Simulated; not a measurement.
# Ba2CaMoO6, r2SCAN: a self-consistent calculation at fixed positions

Program: an electronic-structure code (development build), plane waves with its own PAW datasets. The cell matches entry 1563078 of the Crystallography Open Database, at 1.029 times its volume per atom.

## Input

Lengths are in Å, energies in eV and positions fractional. Keys for the starting density, mixing and convergence are left out.

```yaml
crystal:
  lattice:
    - [0.0, 4.229825, 4.229825]
    - [4.229825, 0.0, 4.229825]
    - [4.229825, 4.229825, 0.0]
  atoms:
    - { symbol: Ba, position: [0.25, 0.25, 0.25] }
    - { symbol: Ba, position: [0.75, 0.75, 0.75] }
    - { symbol: Ca, position: [0.0, 0.0, 0.0] }
    - { symbol: Mo, position: [0.5, 0.5, 0.5] }
    - { symbol: O, position: [0.72814, 0.27186, 0.27186] }
    - { symbol: O, position: [0.27186, 0.72814, 0.27186] }
    - { symbol: O, position: [0.27186, 0.72814, 0.72814] }
    - { symbol: O, position: [0.72814, 0.27186, 0.72814] }
    - { symbol: O, position: [0.27186, 0.27186, 0.72814] }
    - { symbol: O, position: [0.72814, 0.72814, 0.27186] }
kpoints:
  mp_grid: { grid: [4, 4, 4], shift: [0.0, 0.0, 0.0] }
magnetization:
  spin_polarized: false
scf:
  occupations: { method: methfessel_paxton, width: 0.1597 }
  lower_state_search: "off"
hamiltonian:
  pseudopotentials: { kind: paw }
  xc: r2scan
basis:
  ecutwfc: 500
```

## Result

- Free energy: -22143.5338 eV per cell, -2214.3534 eV per atom (its zero depends on the PAW datasets)
- Energy extrapolated to zero smearing: -22143.5338 eV per cell
- Valence electrons: 80
- k-points at the start of the run: 8
- Spin: not polarised

Electrons near each atom are the smooth valence density's integral over a sphere (radii in Å: Ba 1.40, Ca 1.40, Mo 1.40, O 0.95). The spheres may overlap, only waves up to 11 Å⁻¹ are summed, and the values aren't ionic charges.

| Atom | Electrons |
|---|---|
| Ba 1 | 7.32 |
| Ba 2 | 7.32 |
| Ca 3 | 8.73 |
| Mo 4 | 13.60 |
| O 5 | 5.73 |
| O 6 | 5.73 |
| O 7 | 5.73 |
| O 8 | 5.73 |
| O 9 | 5.73 |
| O 10 | 5.73 |

Long-wave Fourier components of the smooth valence density, as its integral over the cell times exp(-iG·r), in electrons:

| h k l | d, Å | Re | Im |
|---|---|---|---|
| 0 0 1 | 4.884 | -7.42 | 0.00 |
| 0 1 0 | 4.884 | -7.42 | 0.00 |
| 1 0 0 | 4.884 | -7.42 | 0.00 |
| 1 1 1 | 4.884 | -7.42 | 0.00 |
| 0 1 1 | 4.230 | 16.9 | 0.00 |
| 1 0 1 | 4.230 | 16.9 | 0.00 |
| 1 1 0 | 4.230 | 16.9 | 0.00 |
| 1 2 1 | 2.991 | 11.4 | 0.00 |
| 2 1 1 | 2.991 | 11.4 | 0.00 |
| 0 1 -1 | 2.991 | 11.4 | 0.00 |
| 1 0 -1 | 2.991 | 11.4 | 0.00 |
| 1 1 2 | 2.991 | 11.4 | 0.00 |
| 1 -1 0 | 2.991 | 11.4 | 0.00 |
| 1 1 -1 | 2.551 | -0.26 | 0.00 |

This state isn't known to be the ground state.
